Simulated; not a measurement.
# US, HSE06: a self-consistent calculation at fixed positions

Program: an electronic-structure code (development build), plane waves with its own PAW datasets. The cell matches entry 1537849 of the Crystallography Open Database, at 1.025 times its volume per atom.

## Input

Lengths are in Å, energies in eV and positions fractional. Keys for the starting density, mixing and convergence are left out.

```yaml
crystal:
  lattice:
    - [0.0, 2.761431, 2.761431]
    - [2.761431, 0.0, 2.761431]
    - [2.761431, 2.761431, 0.0]
  atoms:
    - { symbol: U, position: [0.5, 0.5, 0.5], spin: 2.0 }
    - { symbol: S, position: [0.0, 0.0, 0.0] }
kpoints:
  mp_grid: { grid: [6, 6, 6], shift: [0, 0, 0] }
magnetization:
  spin_polarized: true
scf:
  occupations: { method: gaussian, width: 0.0447 }
hamiltonian:
  pseudopotentials: { kind: paw }
  xc: hse06
basis:
  ecutwfc: 420
```

## Result

- Free energy: -14995.9000 eV per cell, -7497.9500 eV per atom (its zero depends on the PAW datasets)
- Energy extrapolated to zero smearing: -14995.8996 eV per cell
- Valence electrons: 20
- k-points at the start of the run: 16
- Spin: collinear
- Total spin moment of the cell: about 2.9 μB

Electrons near each atom are the smooth valence density's integral over a sphere (radii in Å: U 1.40, S 1.32). The spheres may overlap, only waves up to 11 Å⁻¹ are summed, and the values aren't ionic charges. The spin moments are the program's own, from other spheres that don't overlap.

| Atom | Electrons | Spin moment, μB |
|---|---|---|
| U 1 | 11.00 | 2.38 |
| S 2 | 5.68 | -0.03 |

Long-wave Fourier components of the smooth valence density, as the integral over the cell of the density times exp(-iG·r), in electrons:

| h k l | d, Å | Re | Im |
|---|---|---|---|
| 0 0 1 | 3.189 | -3.15 | 0.00 |
| 0 1 0 | 3.189 | -3.15 | 0.00 |
| 1 0 0 | 3.189 | -3.15 | 0.00 |
| 1 1 1 | 3.189 | -3.17 | 0.00 |
| 0 1 1 | 2.761 | 7.03 | 0.00 |
| 1 0 1 | 2.761 | 7.03 | 0.00 |
| 1 1 0 | 2.761 | 7.03 | 0.00 |
| 1 2 1 | 1.953 | 2.63 | 0.00 |
| 2 1 1 | 1.953 | 2.63 | 0.00 |
| 0 1 -1 | 1.953 | 2.62 | 0.00 |
| 1 0 -1 | 1.953 | 2.62 | 0.00 |
| 1 1 2 | 1.953 | 2.63 | 0.00 |
| 1 -1 0 | 1.953 | 2.62 | 0.00 |
| 1 1 -1 | 1.665 | -0.75 | 0.00 |

This state isn't known to be the ground state. An open f shell has many self-consistent states, and a run often ends in a higher one.
